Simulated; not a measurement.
# Ir4Cm2, PBE: a self-consistent calculation at fixed positions

Program: an electronic-structure code (development build), plane waves with its own PAW datasets. The cell is strained, with displaced atoms. It was generated, and needn't be a real material.

## Input

Lengths are in Å, energies in eV and positions fractional. Keys for the starting density, mixing and convergence are left out.

```yaml
crystal:
  lattice:
    - [0.009162, 3.744622, 3.773526]
    - [3.834928, -0.088072, 3.87076]
    - [3.708485, 3.715413, 0.038371]
  atoms:
    - { symbol: Ir, position: [0.627113, 0.627165, 0.616481] }
    - { symbol: Ir, position: [0.134549, 0.625807, 0.620537] }
    - { symbol: Ir, position: [0.624831, 0.61927, 0.127567] }
    - { symbol: Ir, position: [0.623846, 0.122774, 0.610089] }
    - { symbol: Cm, position: [0.99809, 0.996552, 0.012134] }
    - { symbol: Cm, position: [0.277299, 0.266889, 0.215489] }
kpoints:
  mp_grid: { grid: [4, 4, 4], shift: [0.0, 0.0, 0.0] }
magnetization:
  spin_polarized: false
scf:
  occupations: { method: fermi_dirac }
  lower_state_search: "off"
hamiltonian:
  pseudopotentials: { kind: paw }
  xc: pbe
basis:
  ecutwfc: 420
```

## Result

- Free energy: -80125.6950 eV per cell, -13354.2825 eV per atom (its zero depends on the PAW datasets)
- Energy extrapolated to zero smearing: -80125.1842 eV per cell
- Valence electrons: 104
- k-points at the start of the run: 36
- Spin: not polarised

Electrons near each atom are the smooth valence density's integral over a sphere (radii in Å: Ir 1.40, Cm 1.40). The spheres may overlap, only waves up to 11 Å⁻¹ are summed, and the values aren't ionic charges.

| Atom | Electrons |
|---|---|
| Ir 1 | 16.14 |
| Ir 2 | 16.13 |
| Ir 3 | 16.16 |
| Ir 4 | 16.09 |
| Cm 5 | 15.58 |
| Cm 6 | 15.60 |

Long-wave Fourier components of the smooth valence density, as its integral over the cell times exp(-iG·r), in electrons:

| h k l | d, Å | Re | Im |
|---|---|---|---|
| 0 1 0 | 4.486 | -6.91 | 5.80 |
| 1 1 1 | 4.349 | -3.91 | -6.61 |
| 1 0 0 | 4.336 | -8.17 | 5.28 |
| 0 0 1 | 4.290 | -4.36 | 2.92 |
| 1 1 0 | 3.801 | 1.10 | 3.67 |
| 1 0 1 | 3.772 | 2.25 | -1.23 |
| 0 1 1 | 3.764 | -0.72 | -2.02 |
| 1 2 1 | 2.723 | 17.0 | -2.77 |
| 1 -1 0 | 2.706 | 16.9 | -0.39 |
| 0 1 -1 | 2.697 | 16.4 | -2.51 |
| 2 1 1 | 2.658 | 16.3 | -0.20 |
| 1 0 -1 | 2.628 | 15.6 | -3.10 |
| 1 1 2 | 2.624 | 16.0 | 1.26 |
| 1 2 0 | 2.327 | 19.2 | 17.9 |

This state isn't known to be the ground state.
